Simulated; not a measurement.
# Ni4Ta2, PBE: a self-consistent calculation at fixed positions

Program: an electronic-structure code (development build), plane waves with its own PAW datasets. The cell is a known structure type with other elements put in, at an estimated volume. It was generated, and needn't be a real material.

## Input

Lengths are in Å, energies in eV and positions fractional. Keys for the starting density, mixing and convergence are left out.

```yaml
crystal:
  lattice:
    - [0.0, 3.441984, 3.441984]
    - [3.441984, 0.0, 3.441984]
    - [3.441984, 3.441984, 0.0]
  atoms:
    - { symbol: Ni, position: [0.625, 0.625, 0.625] }
    - { symbol: Ni, position: [0.125, 0.625, 0.625] }
    - { symbol: Ni, position: [0.625, 0.625, 0.125] }
    - { symbol: Ni, position: [0.625, 0.125, 0.625] }
    - { symbol: Ta, position: [0.0, 0.0, 0.0] }
    - { symbol: Ta, position: [0.25, 0.25, 0.25] }
kpoints:
  mp_grid: { grid: [5, 5, 5], shift: [0.0, 0.0, 0.0] }
magnetization:
  spin_polarized: false
scf:
  occupations: { method: fermi_dirac, width: 0.0383 }
  lower_state_search: "off"
hamiltonian:
  pseudopotentials: { kind: paw }
  xc: pbe
basis:
  ecutwfc: 420
```

## Result

- Free energy: -43224.7713 eV per cell, -7204.1285 eV per atom (its zero depends on the PAW datasets)
- Energy extrapolated to zero smearing: -43224.7521 eV per cell
- Valence electrons: 98
- k-points at the start of the run: 10
- Spin: not polarised

Electrons near each atom are the smooth valence density's integral over a sphere (radii in Å: Ni 1.38, Ta 1.40). The spheres may overlap, only waves up to 11 Å⁻¹ are summed, and the values aren't ionic charges.

| Atom | Electrons |
|---|---|
| Ni 1 | 18.05 |
| Ni 2 | 18.05 |
| Ni 3 | 18.05 |
| Ni 4 | 18.05 |
| Ta 5 | 11.02 |
| Ta 6 | 11.02 |

Long-wave Fourier components of the smooth valence density, as the integral over the cell of the density times exp(-iG·r), in electrons:

| h k l | d, Å | Re | Im |
|---|---|---|---|
| 0 0 1 | 3.974 | -12.9 | 12.9 |
| 0 1 0 | 3.974 | -12.9 | 12.9 |
| 1 0 0 | 3.974 | -12.9 | 12.9 |
| 1 1 1 | 3.974 | -12.9 | -12.9 |
| 0 1 -1 | 2.434 | 9.68 | 0.00 |
| 1 0 -1 | 2.434 | 9.68 | 0.00 |
| 1 1 2 | 2.434 | 9.68 | 0.00 |
| 1 2 1 | 2.434 | 9.68 | 0.00 |
| 1 -1 0 | 2.434 | 9.68 | 0.00 |
| 2 1 1 | 2.434 | 9.68 | 0.00 |
| 0 1 2 | 2.076 | 18.9 | 18.9 |
| 0 2 1 | 2.076 | 18.9 | 18.9 |
| 1 0 2 | 2.076 | 18.9 | 18.9 |
| 1 1 -1 | 2.076 | 18.9 | -18.9 |

This state isn't known to be the ground state. Spin polarisation was switched off, and a magnetic state may lie much lower.
